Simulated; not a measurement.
# Mo5CdNaSe8, r2SCAN: a self-consistent calculation at fixed positions

Program: an electronic-structure code (development build), plane waves with its own PAW datasets. The cell is a crystal's, with a point defect. It was generated, and needn't be a real material.

## Input

Lengths are in Å, energies in eV and positions fractional. Keys for the starting density, mixing and convergence are left out.

```yaml
crystal:
  lattice:
    - [4.905331, 2.850938, 3.98544]
    - [-4.830384, 2.738949, 3.972829]
    - [-0.059512, -5.626015, 4.004697]
  atoms:
    - { symbol: Mo, position: [0.448057, 0.560429, 0.244305] }
    - { symbol: Mo, position: [0.217881, 0.448366, 0.569978] }
    - { symbol: Mo, position: [0.550191, 0.236065, 0.397985] }
    - { symbol: Cd, position: [0.617032, 0.454776, 0.790148] }
    - { symbol: Mo, position: [0.730573, 0.581981, 0.462021] }
    - { symbol: Mo, position: [0.42984, 0.763623, 0.588174] }
    - { symbol: Na, position: [0.996042, 0.973799, 0.010953] }
    - { symbol: Se, position: [0.767133, 0.38728, 0.1009] }
    - { symbol: Se, position: [0.129205, 0.768814, 0.333241] }
    - { symbol: Se, position: [0.355811, 0.089908, 0.779561] }
    - { symbol: Se, position: [0.26347, 0.622866, 0.894185] }
    - { symbol: Se, position: [0.903902, 0.27584, 0.617355] }
    - { symbol: Se, position: [0.654784, 0.879249, 0.258118] }
    - { symbol: Se, position: [0.241172, 0.219323, 0.300875] }
    - { symbol: Se, position: [0.812216, 0.758732, 0.750855] }
kpoints:
  mp_grid: { grid: [3, 3, 3], shift: [0.5, 0.0, 0.5] }
magnetization:
  spin_polarized: false
scf:
  occupations: { method: fermi_dirac }
  lower_state_search: "off"
hamiltonian:
  pseudopotentials: { kind: paw }
  xc: r2scan
total_charge: 2
basis:
  ecutwfc: 500
```

## Result

- Free energy: -78445.1306 eV per cell, -5229.6754 eV per atom (its zero depends on the PAW datasets)
- Energy extrapolated to zero smearing: -78444.9935 eV per cell
- Valence electrons: 225
- k-points at the start of the run: 14
- Spin: not polarised

Electrons near each atom are the smooth valence density's integral over a sphere (radii in Å: Mo 1.40, Cd 1.40, Na 1.40, Se 1.40). The spheres may overlap, only waves up to 11 Å⁻¹ are summed, and the values aren't ionic charges.

| Atom | Electrons |
|---|---|
| Mo 1 | 12.74 |
| Mo 2 | 12.56 |
| Mo 3 | 12.65 |
| Cd 4 | 19.06 |
| Mo 5 | 12.93 |
| Mo 6 | 12.58 |
| Na 7 | 8.27 |
| Se 8 | 15.03 |
| Se 9 | 14.91 |
| Se 10 | 14.81 |
| Se 11 | 15.02 |
| Se 12 | 15.07 |
| Se 13 | 15.07 |
| Se 14 | 15.27 |
| Se 15 | 15.08 |

Long-wave Fourier components of the smooth valence density, as its integral over the cell times exp(-iG·r), in electrons:

| h k l | d, Å | Re | Im |
|---|---|---|---|
| 1 0 0 | 6.933 | -27.2 | 4.45 |
| 0 0 1 | 6.905 | -27.5 | 4.35 |
| 0 1 0 | 6.827 | -36.5 | 6.24 |
| 1 0 -1 | 4.912 | 10.2 | 2.86 |
| 0 1 1 | 4.896 | 5.12 | -7.74 |
| 1 0 1 | 4.874 | 2.20 | 6.19 |
| 1 -1 0 | 4.867 | 13.5 | -12.8 |
| 1 1 0 | 4.862 | 13.4 | -12.4 |
| 0 1 -1 | 4.815 | 6.77 | 14.7 |
| 1 -1 -1 | 4.011 | -2.84 | -6.19 |
| 1 1 1 | 3.988 | 32.8 | 3.90 |
| 1 1 -1 | 3.963 | 8.11 | 3.90 |
| 1 -1 1 | 3.946 | 7.39 | -11.5 |
| 2 0 0 | 3.467 | -35.3 | -1.63 |

This state isn't known to be the ground state.
